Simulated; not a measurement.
# K4Na2Al2F12, a composed functional: a self-consistent calculation at fixed positions

Program: an electronic-structure code (development build), plane waves with its own PAW datasets. The cell is a slab in vacuum. It was generated, and needn't be a real material.

## Input

Lengths are in Å, energies in eV and positions fractional. Keys for the starting density, mixing and convergence are left out.

```yaml
crystal:
  lattice:
    - [5.801734, 0.0, 0.0]
    - [3.021093, -5.05347, 0.0]
    - [0.0, 0.0, 25.34734349]
  atoms:
    - { symbol: K, position: [0.462718, 0.450705, 0.42970507] }
    - { symbol: K, position: [0.812581, 0.773231, 0.61745991] }
    - { symbol: K, position: [0.792718, 0.789175, 0.33534086] }
    - { symbol: K, position: [0.134399, 0.11437, 0.52498818] }
    - { symbol: Na, position: [0.796062, 0.784829, 0.47469696] }
    - { symbol: Na, position: [0.139798, 0.102969, 0.66465914] }
    - { symbol: Al, position: [0.13864, 0.11572, 0.38270872] }
    - { symbol: Al, position: [0.478532, 0.444899, 0.56945574] }
    - { symbol: F, position: [0.435318, 0.969549, 0.42576466] }
    - { symbol: F, position: [0.764733, 0.296876, 0.6134095] }
    - { symbol: F, position: [0.974132, 0.423649, 0.42308305] }
    - { symbol: F, position: [0.326831, 0.739481, 0.61108162] }
    - { symbol: F, position: [0.831843, 0.270447, 0.34240751] }
    - { symbol: F, position: [0.166501, 0.597237, 0.52863085] }
    - { symbol: F, position: [0.272532, 0.825423, 0.34062043] }
    - { symbol: F, position: [0.616318, 0.147029, 0.52769218] }
    - { symbol: F, position: [0.270138, 0.273881, 0.3424905] }
    - { symbol: F, position: [0.618618, 0.601853, 0.52851623] }
    - { symbol: F, position: [0.976592, 0.973452, 0.42329977] }
    - { symbol: F, position: [0.317631, 0.300487, 0.61269546] }
kpoints:
  mp_grid: { grid: [4, 4, 1], shift: [0.5, 0.0, 0.0] }
magnetization:
  spin_polarized: false
scf:
  occupations: { method: fermi_dirac }
  lower_state_search: "off"
hamiltonian:
  pseudopotentials: { kind: paw }
  xc: { exchange: r2scan, correlation: pbe }
efield:
  axis: 3
  dipole_correction: true
basis:
  ecutwfc: 500
```

## Result

- Free energy: -19975.6226 eV per cell, -998.7811 eV per atom (its zero depends on the PAW datasets)
- Energy extrapolated to zero smearing: -19975.5582 eV per cell
- Valence electrons: 144
- k-points at the start of the run: 8
- Spin: not polarised

Electrons near each atom are the smooth valence density's integral over a sphere (radii in Å: K 1.40, Na 1.40, Al 1.40, F 0.96). The spheres may overlap, only waves up to 11 Å⁻¹ are summed, and the values aren't ionic charges.

| Atom | Electrons |
|---|---|
| K 1 | 7.82 |
| K 2 | 7.81 |
| K 3 | 7.80 |
| K 4 | 7.82 |
| Na 5 | 8.47 |
| Na 6 | 8.23 |
| Al 7 | 4.33 |
| Al 8 | 4.14 |
| F 9 | 6.81 |
| F 10 | 6.81 |
| F 11 | 6.80 |
| F 12 | 6.81 |
| F 13 | 6.74 |
| F 14 | 6.79 |
| F 15 | 6.76 |
| F 16 | 6.80 |
| F 17 | 6.77 |
| F 18 | 6.80 |
| F 19 | 6.80 |
| F 20 | 6.79 |

Long-wave Fourier components of the smooth valence density, as its integral over the cell times exp(-iG·r), in electrons:

| h k l | d, Å | Re | Im |
|---|---|---|---|
| 0 0 1 | 25.347 | -113 | -8.64 |
| 0 0 2 | 12.674 | 43.0 | 7.12 |
| 0 0 3 | 8.449 | 15.9 | 3.25 |
| 0 0 4 | 6.337 | -31.3 | -10.3 |
| 1 1 0 | 5.083 | -1.69 | -6.64 |
| 0 0 5 | 5.069 | 10.6 | 4.66 |
| 0 1 0 | 5.053 | 5.97 | -3.06 |
| 1 1 1 | 4.984 | 2.19 | 6.09 |
| 1 1 -1 | 4.984 | 0.46 | -1.92 |
| 1 0 0 | 4.980 | 5.77 | -3.55 |
| 0 1 1 | 4.956 | 0.70 | -1.04 |
| 0 1 -1 | 4.956 | -5.10 | 2.25 |
| 1 0 1 | 4.886 | 1.46 | -1.96 |
| 1 0 -1 | 4.886 | -5.74 | 3.01 |

This state isn't known to be the ground state.
